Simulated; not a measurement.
# Co3B2Ce, PBE: a self-consistent calculation at fixed positions

Program: an electronic-structure code (development build), plane waves with its own PAW datasets. The cell is strained, with displaced atoms. It was generated, and needn't be a real material.

## Input

Lengths are in Å, energies in eV and positions fractional. Keys for the starting density, mixing and convergence are left out.

```yaml
crystal:
  lattice:
    - [5.04699413, -0.01455976, 0.01694604]
    - [-2.53610617, 4.38840701, -0.01544697]
    - [0.01017231, -0.00483393, 2.9775793]
  atoms:
    - { symbol: Co, position: [0.47403647, 0.99103559, 0.52485018] }
    - { symbol: Co, position: [0.52402561, 0.50378292, 0.47670099] }
    - { symbol: Co, position: [0.98097376, 0.48156978, 0.5227442] }
    - { symbol: B, position: [0.36406604, 0.69813039, 0.96561241] }
    - { symbol: B, position: [0.66418817, 0.31398523, 0.99688806] }
    - { symbol: Ce, position: [0.98796331, 0.00999553, 0.97277704] }
kpoints:
  mp_grid: { grid: [4, 4, 6], shift: [0.0, 0.0, 0.5] }
magnetization:
  spin_polarized: false
scf:
  occupations: { method: fermi_dirac }
  lower_state_search: "off"
hamiltonian:
  pseudopotentials: { kind: paw }
  xc: pbe
basis:
  ecutwfc: 420
```

## Result

- Free energy: -22268.2284 eV per cell, -3711.3714 eV per atom (its zero depends on the PAW datasets)
- Energy extrapolated to zero smearing: -22268.1520 eV per cell
- Valence electrons: 69
- k-points at the start of the run: 48
- Spin: not polarised

Electrons near each atom are the smooth valence density's integral over a sphere (radii in Å: Co 1.39, B 1.15, Ce 1.40). The spheres may overlap, only waves up to 11 Å⁻¹ are summed, and the values aren't ionic charges.

| Atom | Electrons |
|---|---|
| Co 1 | 17.65 |
| Co 2 | 17.34 |
| Co 3 | 17.36 |
| B 4 | 3.11 |
| B 5 | 3.16 |
| Ce 6 | 9.60 |

Long-wave Fourier components of the smooth valence density, as its integral over the cell times exp(-iG·r), in electrons:

| h k l | d, Å | Re | Im |
|---|---|---|---|
| 1 -1 0 | 4.384 | -9.57 | -2.33 |
| 0 1 0 | 4.381 | -8.59 | -0.93 |
| 1 0 0 | 4.362 | -9.39 | 2.38 |
| 0 0 1 | 2.978 | -30.1 | 3.07 |
| 1 -2 0 | 2.534 | -6.43 | -0.04 |
| 2 -1 0 | 2.523 | -6.31 | 5.14 |
| 1 1 0 | 2.522 | -6.01 | -7.40 |
| 1 -1 1 | 2.472 | 12.8 | -1.57 |
| 0 1 -1 | 2.466 | 13.4 | -2.05 |
| 1 0 1 | 2.464 | 13.2 | 0.98 |
| 0 1 1 | 2.459 | 13.3 | 2.45 |
| 1 -1 -1 | 2.455 | 13.2 | 7.68 |
| 1 0 -1 | 2.454 | 12.2 | -2.69 |
| 2 -2 0 | 2.192 | 31.7 | 0.28 |

This state isn't known to be the ground state.
